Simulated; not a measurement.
# S8Cu2CsRbSm4, a composed functional: a self-consistent calculation at fixed positions

Program: an electronic-structure code (development build), plane waves with its own PAW datasets. The cell is a crystal's, with a point defect. It was generated, and needn't be a real material.

## Input

Lengths are in Å, energies in eV and positions fractional. Keys for the starting density, mixing and convergence are left out.

```yaml
crystal:
  lattice:
    - [3.88514, 0.041431, -0.020808]
    - [1.871716, -6.677244, 0.126274]
    - [0.071402, 0.274246, -13.548592]
  atoms:
    - { symbol: S, position: [0.248766, 0.484688, 0.390169] }
    - { symbol: S, position: [0.730402, 0.521303, 0.893983] }
    - { symbol: S, position: [0.724278, 0.518158, 0.607364] }
    - { symbol: S, position: [0.258507, 0.47684, 0.111817] }
    - { symbol: S, position: [0.414198, 0.147413, 0.746811] }
    - { symbol: S, position: [0.575885, 0.856019, 0.252164] }
    - { symbol: Cu, position: [0.834452, 0.332839, 0.747664] }
    - { symbol: Cu, position: [0.169523, 0.66838, 0.247327] }
    - { symbol: Cs, position: [0.10194, 0.787123, 0.748493] }
    - { symbol: Rb, position: [0.901091, 0.219157, 0.251463] }
    - { symbol: S, position: [0.995296, 0.002109, 0.998485] }
    - { symbol: S, position: [0.983264, 0.996402, 0.499609] }
    - { symbol: Sm, position: [0.349806, 0.271538, 0.941418] }
    - { symbol: Sm, position: [0.645965, 0.732429, 0.441056] }
    - { symbol: Sm, position: [0.625058, 0.738964, 0.0628] }
    - { symbol: Sm, position: [0.379533, 0.257113, 0.560403] }
kpoints:
  mp_grid: { grid: [5, 3, 2], shift: [0.5, 0.5, 0.5] }
magnetization:
  spin_polarized: false
scf:
  occupations: { method: fermi_dirac, width: 0.0155 }
  lower_state_search: "off"
hamiltonian:
  pseudopotentials: { kind: paw }
  xc: { exchange: { rpbe: 0.58, slater: 0.42 }, correlation: pbesol }
total_charge: -1
basis:
  ecutwfc: 420
```

## Result

- Free energy: -61678.1039 eV per cell, -3854.8815 eV per atom (its zero depends on the PAW datasets)
- Energy extrapolated to zero smearing: -61678.0311 eV per cell
- Valence electrons: 169
- k-points at the start of the run: 15
- Spin: not polarised

Electrons near each atom are the smooth valence density's integral over a sphere (radii in Å: S 1.32, Cu 1.40, Cs 1.40, Rb 1.40, Sm 1.40). The spheres may overlap, only waves up to 11 Å⁻¹ are summed, and the values aren't ionic charges.

| Atom | Electrons |
|---|---|
| S 1 | 5.51 |
| S 2 | 5.52 |
| S 3 | 5.52 |
| S 4 | 5.55 |
| S 5 | 5.53 |
| S 6 | 5.51 |
| Cu 7 | 18.88 |
| Cu 8 | 18.95 |
| Cs 9 | 6.78 |
| Rb 10 | 7.53 |
| S 11 | 5.39 |
| S 12 | 5.45 |
| Sm 13 | 13.88 |
| Sm 14 | 13.91 |
| Sm 15 | 13.87 |
| Sm 16 | 13.90 |

Long-wave Fourier components of the smooth valence density, as its integral over the cell times exp(-iG·r), in electrons:

| h k l | d, Å | Re | Im |
|---|---|---|---|
| 0 0 1 | 13.540 | -0.41 | -0.56 |
| 0 0 2 | 6.770 | -5.84 | -1.82 |
| 0 1 0 | 6.693 | -23.4 | -0.36 |
| 0 1 -1 | 6.099 | -43.9 | -0.02 |
| 0 1 1 | 5.906 | 42.2 | 0.40 |
| 0 1 -2 | 4.859 | 11.0 | 0.97 |
| 0 1 2 | 4.666 | 10.8 | 0.19 |
| 0 0 3 | 4.513 | 0.21 | 0.92 |
| 0 1 -3 | 3.814 | -12.6 | -2.46 |
| 1 0 0 | 3.752 | -4.19 | 0.60 |
| 1 1 0 | 3.710 | -5.27 | -0.73 |
| 0 1 3 | 3.674 | 12.1 | -2.35 |
| 1 0 1 | 3.635 | -15.4 | -3.52 |
| 1 0 -1 | 3.596 | 16.2 | -1.93 |

This state isn't known to be the ground state.
